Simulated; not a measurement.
# BrGe2Cd2, a composed functional with spin-orbit coupling: a self-consistent calculation at fixed positions

Program: an electronic-structure code (development build), plane waves with its own PAW datasets. The cell is a known structure type with other elements put in, then strained and with its atoms displaced. It was generated, and needn't be a real material.

## Input

Lengths are in Å, energies in eV and positions fractional. Keys for the starting density, mixing and convergence are left out.

```yaml
crystal:
  lattice:
    - [-0.016992, 4.587071, -0.028946]
    - [4.690937, -0.016992, -0.013296]
    - [2.353928, 2.321952, -6.030182]
  atoms:
    - { symbol: Br, position: [0.983575, 0.972008, 0.000949] }
    - { symbol: Ge, position: [0.41388, 0.44315, 0.193584] }
    - { symbol: Ge, position: [0.589772, 0.525648, 0.77371] }
    - { symbol: Cd, position: [0.709096, 0.250341, 0.525096] }
    - { symbol: Cd, position: [0.269646, 0.763517, 0.507326] }
kpoints:
  mp_grid: { grid: [3, 3, 2], shift: [0, 0, 0] }
magnetization:
  noncollinear: true
  spin_orbit: true
scf:
  occupations: { method: methfessel_paxton, width: 0.0654 }
hamiltonian:
  pseudopotentials: { kind: paw_fr }
  xc: { exchange: pbesol, correlation: pbesol, exx: { coeff: 0.254 } }
basis:
  ecutwfc: 420
```

## Result

The hybrid ran on the mesh above. Its free energy and density were then corrected to a 4×4×3 mesh, by adding the change that a PBEsol run showed between the two meshes.

- Free energy: -27693.2622 eV per cell, -5538.6524 eV per atom (its zero depends on the PAW datasets)
- Valence electrons: 75
- k-points at the start of the run: 10
- Spin: spinor wavefunctions, with every site's spin moment under 0.01 μB

Electrons near each atom are the smooth valence density's integral over a sphere (radii in Å: Br 1.40, Ge 1.40, Cd 1.40). The spheres may overlap, only waves up to 11 Å⁻¹ are summed, and the values aren't ionic charges.

| Atom | Electrons |
|---|---|
| Br 1 | 5.96 |
| Ge 2 | 12.50 |
| Ge 3 | 12.79 |
| Cd 4 | 18.76 |
| Cd 5 | 18.68 |

Long-wave Fourier components of the smooth valence density, as its integral over the cell times exp(-iG·r), in electrons:

| h k l | d, Å | Re | Im |
|---|---|---|---|
| 0 0 1 | 6.009 | -23.6 | 4.30 |
| 0 1 1 | 4.378 | -5.84 | -1.59 |
| 0 1 0 | 4.361 | -16.0 | -1.35 |
| 1 0 1 | 4.303 | -7.34 | -1.26 |
| 1 0 0 | 4.268 | -20.7 | 0.33 |
| 1 -1 0 | 3.292 | -5.42 | -5.46 |
| 1 1 1 | 3.267 | -7.33 | 6.42 |
| 0 1 2 | 3.055 | 14.4 | 5.13 |
| 0 1 -1 | 3.038 | 0.46 | 0.45 |
| 1 0 2 | 3.036 | 10.1 | 2.36 |
| 0 0 2 | 3.004 | 12.6 | -8.86 |
| 1 0 -1 | 2.999 | 15.0 | 0.82 |
| 1 -1 1 | 2.893 | 38.5 | -0.06 |
| 1 1 2 | 2.886 | 23.5 | -5.31 |

This state isn't known to be the ground state.
